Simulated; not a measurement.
# Y2Si2O7, a composed functional: a self-consistent calculation at fixed positions

Program: an electronic-structure code (development build), plane waves with its own PAW datasets. The cell is disordered. It was generated, and needn't be a real material.

## Input

Lengths are in Å, energies in eV and positions fractional. Keys for the starting density, mixing and convergence are left out.

```yaml
crystal:
  lattice:
    - [4.738971, 0.335444, 0.606437]
    - [-1.017802, 5.988451, 0.340073]
    - [0.195993, -0.23459, 5.494479]
  atoms:
    - { symbol: "Y", position: [0.805082, 0.269445, 0.978204] }
    - { symbol: "Y", position: [0.637815, 0.771842, 0.220962] }
    - { symbol: Si, position: [0.446345, 0.673822, 0.748152] }
    - { symbol: Si, position: [0.694814, 0.387844, 0.499069] }
    - { symbol: O, position: [0.608171, 0.051495, 0.601339] }
    - { symbol: O, position: [0.001828, 0.66616, 0.819244] }
    - { symbol: O, position: [0.146087, 0.93245, 0.392585] }
    - { symbol: O, position: [0.13674, 0.607394, 0.479057] }
    - { symbol: O, position: [0.854421, 0.852146, 0.637724] }
    - { symbol: O, position: [0.255816, 0.164922, 0.173418] }
    - { symbol: O, position: [0.340199, 0.323881, 0.782764] }
kpoints:
  mp_grid: { grid: [4, 3, 4], shift: [0.5, 0.0, 0.5] }
magnetization:
  spin_polarized: false
scf:
  occupations: { method: gaussian, width: 0.0375 }
  lower_state_search: "off"
hamiltonian:
  pseudopotentials: { kind: paw }
  xc: { exchange: r2scan, correlation: pbe }
basis:
  ecutwfc: 500
```

## Result

- Free energy: -12959.6910 eV per cell, -1178.1537 eV per atom (its zero depends on the PAW datasets)
- Energy extrapolated to zero smearing: -12959.6882 eV per cell
- Valence electrons: 72
- k-points at the start of the run: 24
- Spin: not polarised

Electrons near each atom are the smooth valence density's integral over a sphere (radii in Å: Y 1.40, Si 1.40, O 0.95). The spheres may overlap, only waves up to 11 Å⁻¹ are summed, and the values aren't ionic charges.

| Atom | Electrons |
|---|---|
| Y 1 | 8.64 |
| Y 2 | 8.70 |
| Si 3 | 3.24 |
| Si 4 | 3.21 |
| O 5 | 5.50 |
| O 6 | 5.54 |
| O 7 | 5.35 |
| O 8 | 5.45 |
| O 9 | 5.43 |
| O 10 | 5.40 |
| O 11 | 5.56 |

Long-wave Fourier components of the smooth valence density, as the integral over the cell of the density times exp(-iG·r), in electrons:

| h k l | d, Å | Re | Im |
|---|---|---|---|
| 0 1 0 | 6.058 | 3.37 | 4.00 |
| 0 0 1 | 5.432 | -4.73 | 4.34 |
| 1 0 0 | 4.709 | 2.66 | 3.36 |
| 0 1 1 | 4.090 | -2.87 | -17.3 |
| 0 1 -1 | 4.000 | -7.22 | -5.60 |
| 1 -1 0 | 3.895 | 0.88 | -3.53 |
| 1 0 1 | 3.878 | -4.28 | 6.46 |
| 1 1 0 | 3.562 | -6.51 | 9.22 |
| 1 -1 1 | 3.359 | 2.55 | -3.02 |
| 1 0 -1 | 3.306 | 2.51 | 1.06 |
| 1 1 1 | 3.181 | -17.9 | -9.40 |
| 0 2 0 | 3.029 | -11.3 | -0.94 |
| 1 -1 -1 | 3.002 | 0.58 | 5.17 |
| 1 1 -1 | 2.811 | 15.8 | -8.65 |

This state isn't known to be the ground state.
